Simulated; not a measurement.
# Ga2Gd, PBE: a self-consistent calculation at fixed positions

Program: an electronic-structure code (development build), plane waves with its own PAW datasets. The cell is a known structure type with other elements put in, then strained and with its atoms displaced. It was generated, and needn't be a real material.

## Input

Lengths are in Å, energies in eV and positions fractional. Keys for the starting density, mixing and convergence are left out.

```yaml
crystal:
  lattice:
    - [2.195833, 3.690333, -0.012835]
    - [-2.1335, 3.654345, -0.072211]
    - [0.057768, -0.047772, 3.966573]
  atoms:
    - { symbol: Ga, position: [0.252157, 0.358029, 0.557497] }
    - { symbol: Ga, position: [0.681235, 0.680688, 0.541483] }
    - { symbol: Gd, position: [0.977995, 0.974051, 0.979413] }
kpoints:
  mp_grid: { grid: [5, 5, 5], shift: [0.5, 0.0, 0.0] }
magnetization:
  spin_polarized: false
scf:
  occupations: { method: fermi_dirac }
  lower_state_search: "off"
hamiltonian:
  pseudopotentials: { kind: paw }
  xc: pbe
basis:
  ecutwfc: 420
```

## Result

- Free energy: -16892.1610 eV per cell, -5630.7203 eV per atom (its zero depends on the PAW datasets)
- Energy extrapolated to zero smearing: -16891.7383 eV per cell
- Valence electrons: 44
- k-points at the start of the run: 63
- Spin: not polarised

Electrons near each atom are the smooth valence density's integral over a sphere (radii in Å: Ga 1.40, Gd 1.40). The spheres may overlap, only waves up to 11 Å⁻¹ are summed, and the values aren't ionic charges.

| Atom | Electrons |
|---|---|
| Ga 1 | 12.38 |
| Ga 2 | 12.37 |
| Gd 3 | 15.90 |

Long-wave Fourier components of the smooth valence density, as its integral over the cell times exp(-iG·r), in electrons:

| h k l | d, Å | Re | Im |
|---|---|---|---|
| 0 0 1 | 3.965 | -6.97 | 8.07 |
| 1 0 0 | 3.757 | 7.93 | 0.78 |
| 0 1 0 | 3.700 | 1.50 | 3.33 |
| 1 1 0 | 3.671 | -2.61 | 2.40 |
| 0 1 -1 | 2.756 | 18.0 | 1.90 |
| 1 0 1 | 2.744 | 13.9 | 2.10 |
| 1 1 -1 | 2.726 | 21.3 | 6.62 |
| 1 0 -1 | 2.710 | 12.1 | 1.53 |
| 1 1 1 | 2.662 | 19.6 | 1.36 |
| 0 1 1 | 2.657 | 17.7 | -1.37 |
| 1 -1 0 | 2.164 | 20.5 | 4.29 |
| 2 1 0 | 2.146 | 18.3 | 6.71 |
| 1 2 0 | 2.115 | 20.4 | 2.73 |
| 0 0 2 | 1.982 | 17.4 | -6.29 |

This state isn't known to be the ground state.
